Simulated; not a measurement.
# HCe, PBE: a self-consistent calculation at fixed positions

Program: an electronic-structure code (development build), plane waves with its own PAW datasets. The cell is a known structure type with other elements put in, then strained and with its atoms displaced. It was generated, and needn't be a real material.

## Input

Lengths are in Å, energies in eV and positions fractional. Keys for the starting density, mixing and convergence are left out.

```yaml
crystal:
  lattice:
    - [3.487111, -0.043697, -0.02076]
    - [-0.043697, 3.454646, -0.069774]
    - [-0.02076, -0.069774, 3.436458]
  atoms:
    - { symbol: H, position: [0.003626, 0.010056, 0.995664] }
    - { symbol: Ce, position: [0.503706, 0.501146, 0.499787] }
kpoints:
  mp_grid: { grid: [5, 5, 5], shift: [0.0, 0.5, 0.0] }
magnetization:
  spin_polarized: false
scf:
  occupations: { method: fermi_dirac }
  lower_state_search: "off"
hamiltonian:
  pseudopotentials: { kind: paw }
  xc: pbe
basis:
  ecutwfc: 420
```

## Result

- Free energy: -6590.9428 eV per cell, -3295.4714 eV per atom (its zero depends on the PAW datasets)
- Energy extrapolated to zero smearing: -6590.8131 eV per cell
- Valence electrons: 13
- k-points at the start of the run: 63
- Spin: not polarised

Electrons near each atom are the smooth valence density's integral over a sphere (radii in Å: H 0.66, Ce 1.40). The spheres may overlap, only waves up to 11 Å⁻¹ are summed, and the values aren't ionic charges.

| Atom | Electrons |
|---|---|
| H 1 | 0.54 |
| Ce 2 | 9.38 |

Long-wave Fourier components of the smooth valence density, as its integral over the cell times exp(-iG·r), in electrons:

| h k l | d, Å | Re | Im |
|---|---|---|---|
| 1 0 0 | 3.486 | -4.96 | 0.12 |
| 0 1 0 | 3.452 | -4.84 | -0.01 |
| 0 0 1 | 3.434 | -4.84 | 0.01 |
| 0 1 -1 | 2.486 | 3.67 | -0.08 |
| 1 -1 0 | 2.485 | 3.67 | -0.03 |
| 1 0 -1 | 2.462 | 3.62 | -0.10 |
| 1 0 1 | 2.431 | 3.52 | -0.06 |
| 1 1 0 | 2.422 | 3.47 | -0.14 |
| 0 1 1 | 2.386 | 3.35 | -0.04 |
| 1 -1 1 | 2.033 | -1.25 | 0.05 |
| 1 1 -1 | 2.015 | -1.20 | 0.01 |
| 1 -1 -1 | 1.994 | -1.13 | 0.03 |
| 1 1 1 | 1.945 | -0.97 | 0.02 |
| 2 0 0 | 1.743 | 1.02 | -0.05 |

This state isn't known to be the ground state.
